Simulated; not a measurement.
# Te2P2Ca, a composed functional: a self-consistent calculation at fixed positions

Program: an electronic-structure code (development build), plane waves with its own PAW datasets. The cell is a known structure type with other elements put in, then strained and with its atoms displaced. It was generated, and needn't be a real material.

## Input

Lengths are in Å, energies in eV and positions fractional. Keys for the starting density, mixing and convergence are left out.

```yaml
crystal:
  lattice:
    - [2.224334, 3.805564, 0.019102]
    - [-2.227519, 3.807403, -0.001626]
    - [0.03509, 0.017081, 7.486736]
  atoms:
    - { symbol: Te, position: [0.348381, 0.327946, 0.633695] }
    - { symbol: Te, position: [0.677496, 0.659135, 0.364827] }
    - { symbol: P, position: [0.345813, 0.334329, 0.258859] }
    - { symbol: P, position: [0.659707, 0.663488, 0.742757] }
    - { symbol: Ca, position: [0.005382, 0.006707, 0.999577] }
kpoints:
  mp_grid: { grid: [3, 3, 2], shift: [0, 0, 0] }
magnetization:
  spin_polarized: false
scf:
  occupations: { method: cold, width: 0.112 }
hamiltonian:
  pseudopotentials: { kind: paw }
  xc:
    exchange: pbe
    correlation: pbe
    exx: { coeff: 0.142, omega: 0.139 }
basis:
  ecutwfc: 420
```

## Result

The hybrid ran on the mesh above. Its free energy and density were then corrected to a 5×5×3 mesh, by adding the change that a PBE run showed between the two meshes.

- Free energy: -17292.4652 eV per cell, -3458.4930 eV per atom (its zero depends on the PAW datasets)
- Valence electrons: 52
- k-points at the start of the run: 10
- Spin: not polarised

Electrons near each atom are the smooth valence density's integral over a sphere (radii in Å: Te 1.40, P 1.39, Ca 1.40). The spheres may overlap, only waves up to 11 Å⁻¹ are summed, and the values aren't ionic charges.

| Atom | Electrons |
|---|---|
| Te 1 | 14.10 |
| Te 2 | 14.10 |
| P 3 | 4.42 |
| P 4 | 4.42 |
| Ca 5 | 8.31 |

Long-wave Fourier components of the smooth valence density, as its integral over the cell times exp(-iG·r), in electrons:

| h k l | d, Å | Re | Im |
|---|---|---|---|
| 0 0 1 | 7.486 | -10.8 | -0.06 |
| 0 1 0 | 3.844 | -7.50 | -0.76 |
| 1 0 0 | 3.841 | -7.83 | 0.77 |
| 1 1 0 | 3.807 | -6.50 | -0.05 |
| 0 0 2 | 3.743 | -1.21 | 0.06 |
| 1 0 1 | 3.432 | 22.8 | -1.70 |
| 0 1 -1 | 3.428 | 3.64 | -0.46 |
| 0 1 1 | 3.412 | 22.6 | 0.68 |
| 1 0 -1 | 3.404 | 3.62 | 0.27 |
| 1 1 1 | 3.399 | 3.25 | -0.27 |
| 1 1 -1 | 3.387 | 22.2 | -1.38 |
| 1 0 2 | 2.695 | -6.63 | 0.78 |
| 0 1 -2 | 2.690 | 21.6 | 0.25 |
| 1 1 2 | 2.675 | 21.5 | -0.85 |

This state isn't known to be the ground state.
